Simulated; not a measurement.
# O6Au4, LDA: a self-consistent calculation at fixed positions

Program: an electronic-structure code (development build), plane waves with its own PAW datasets. The cell is a slab in vacuum. It was generated, and needn't be a real material.

## Input

Lengths are in Å, energies in eV and positions fractional. Keys for the starting density, mixing and convergence are left out.

```yaml
crystal:
  lattice:
    - [3.837173, 0.0, 0.0]
    - [-2.0518, -6.632411, 0.0]
    - [0.0, 0.0, 18.63574524]
  atoms:
    - { symbol: O, position: [0.0259, 0.008596, 0.46979209] }
    - { symbol: O, position: [0.940792, 0.507573, 0.61597274] }
    - { symbol: O, position: [0.310652, 0.186005, 0.60498857] }
    - { symbol: O, position: [0.599255, 0.864745, 0.59969171] }
    - { symbol: O, position: [0.75958, 0.357764, 0.47074082] }
    - { symbol: O, position: [0.327094, 0.671327, 0.45839876] }
    - { symbol: Au, position: [0.56985, 0.922444, 0.38402726] }
    - { symbol: Au, position: [0.641662, 0.085058, 0.53862757] }
    - { symbol: Au, position: [0.641125, 0.628259, 0.52974183] }
    - { symbol: Au, position: [0.083075, 0.407955, 0.38613433] }
kpoints:
  mp_grid: { grid: [5, 3, 1], shift: [0.5, 0.5, 0.0] }
magnetization:
  spin_polarized: false
scf:
  occupations: { method: fermi_dirac }
hamiltonian:
  pseudopotentials: { kind: paw }
  xc: lda
basis:
  ecutwfc: 420
efield:
  axis: 3
  dipole_correction: true
```

## Result

- Free energy: -54764.0746 eV per cell, -5476.4075 eV per atom (its zero depends on the PAW datasets)
- Energy extrapolated to zero smearing: -54763.8457 eV per cell
- Valence electrons: 112
- k-points at the start of the run: 8
- Spin: not polarised

Electrons near each atom are the smooth valence density's integral over a sphere (radii in Å: O 0.95, Au 1.40). The spheres may overlap, only waves up to 11 Å⁻¹ are summed, and the values aren't ionic charges.

| Atom | Electrons |
|---|---|
| O 1 | 5.35 |
| O 2 | 5.15 |
| O 3 | 5.25 |
| O 4 | 5.45 |
| O 5 | 5.47 |
| O 6 | 5.54 |
| Au 7 | 17.55 |
| Au 8 | 17.97 |
| Au 9 | 17.82 |
| Au 10 | 17.69 |

Long-wave Fourier components of the smooth valence density, as the integral over the cell of the density times exp(-iG·r), in electrons:

| h k l | d, Å | Re | Im |
|---|---|---|---|
| 0 0 1 | 18.636 | -96.0 | -9.31 |
| 0 0 2 | 9.318 | 56.7 | 10.9 |
| 0 1 0 | 6.632 | 3.36 | 1.82 |
| 0 1 1 | 6.248 | -3.11 | -1.57 |
| 0 1 -1 | 6.248 | -3.03 | -2.84 |
| 0 0 3 | 6.212 | -14.0 | -2.93 |
| 0 1 2 | 5.403 | 2.41 | 1.05 |
| 0 1 -2 | 5.403 | 2.07 | 5.20 |
| 0 0 4 | 4.659 | -13.5 | -9.95 |
| 0 1 3 | 4.534 | -1.40 | 0.25 |
| 0 1 -3 | 4.534 | -0.57 | -8.21 |
| 0 1 4 | 3.812 | 0.18 | -1.90 |
| 0 1 -4 | 3.812 | -1.21 | 10.3 |
| 0 0 5 | 3.727 | 18.4 | 20.2 |

This state isn't known to be the ground state.
